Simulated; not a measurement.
# Sc3Ir3Si2As2Ta2, r2SCAN: a self-consistent calculation at fixed positions

Program: an electronic-structure code (development build), plane waves with its own PAW datasets. The cell is a stack of two films. It was generated, and needn't be a real material.

## Input

Lengths are in Å, energies in eV and positions fractional. Keys for the starting density, mixing and convergence are left out.

```yaml
crystal:
  lattice:
    - [3.327752, -0.0053, 0.00988]
    - [-0.0053, 3.328649, 0.010365]
    - [0.053397, 0.056016, 17.970549]
  atoms:
    - { symbol: Sc, position: [0.269537, 0.52734, 0.121437] }
    - { symbol: Sc, position: [0.300339, 0.517607, 0.28237] }
    - { symbol: Sc, position: [0.279509, 0.500372, 0.443308] }
    - { symbol: Ir, position: [0.795193, 0.009193, 0.042524] }
    - { symbol: Ir, position: [0.792622, 0.001086, 0.201747] }
    - { symbol: Ir, position: [0.789512, 0.004306, 0.364151] }
    - { symbol: Si, position: [0.396738, 0.934222, 0.909648] }
    - { symbol: Si, position: [0.910416, 0.425675, 0.906934] }
    - { symbol: As, position: [0.895621, 0.936291, 0.722004] }
    - { symbol: As, position: [0.405496, 0.446976, 0.620442] }
    - { symbol: Ta, position: [0.898837, 0.942786, 0.553671] }
    - { symbol: Ta, position: [0.402978, 0.448826, 0.78502] }
kpoints:
  mp_grid: { grid: [5, 5, 1], shift: [0.0, 0.0, 0.5] }
magnetization:
  spin_polarized: false
scf:
  occupations: { method: fermi_dirac }
  lower_state_search: "off"
hamiltonian:
  pseudopotentials: { kind: paw }
  xc: r2scan
basis:
  ecutwfc: 500
```

## Result

- Free energy: -73169.2620 eV per cell, -6097.4385 eV per atom (its zero depends on the PAW datasets)
- Energy extrapolated to zero smearing: -73169.1375 eV per cell
- Valence electrons: 148
- k-points at the start of the run: 13
- Spin: not polarised

Electrons near each atom are the smooth valence density's integral over a sphere (radii in Å: Sc 1.40, Ir 1.40, Si 1.40, As 1.40, Ta 1.40). The spheres may overlap, only waves up to 11 Å⁻¹ are summed, and the values aren't ionic charges.

| Atom | Electrons |
|---|---|
| Sc 1 | 9.88 |
| Sc 2 | 9.87 |
| Sc 3 | 9.80 |
| Ir 4 | 15.88 |
| Ir 5 | 16.13 |
| Ir 6 | 16.09 |
| Si 7 | 3.81 |
| Si 8 | 3.81 |
| As 9 | 14.44 |
| As 10 | 14.39 |
| Ta 11 | 11.23 |
| Ta 12 | 11.32 |

Long-wave Fourier components of the smooth valence density, as its integral over the cell times exp(-iG·r), in electrons:

| h k l | d, Å | Re | Im |
|---|---|---|---|
| 0 0 1 | 17.970 | -10.5 | -9.21 |
| 0 0 2 | 8.985 | -13.9 | -16.0 |
| 0 0 3 | 5.990 | 7.71 | -12.2 |
| 0 0 4 | 4.492 | -0.97 | -7.86 |
| 0 0 5 | 3.594 | 14.0 | 4.76 |
| 0 1 0 | 3.329 | 12.2 | 1.84 |
| 1 0 0 | 3.328 | 4.03 | 12.3 |
| 0 1 1 | 3.277 | 8.01 | -10.4 |
| 1 0 1 | 3.276 | 8.95 | 3.01 |
| 0 1 -1 | 3.269 | 6.31 | 8.60 |
| 1 0 -1 | 3.269 | -6.48 | 11.1 |
| 0 1 2 | 3.128 | 2.36 | -2.79 |
| 1 0 2 | 3.127 | 3.68 | -1.47 |
| 0 1 -2 | 3.115 | -0.21 | 0.40 |

This state isn't known to be the ground state.
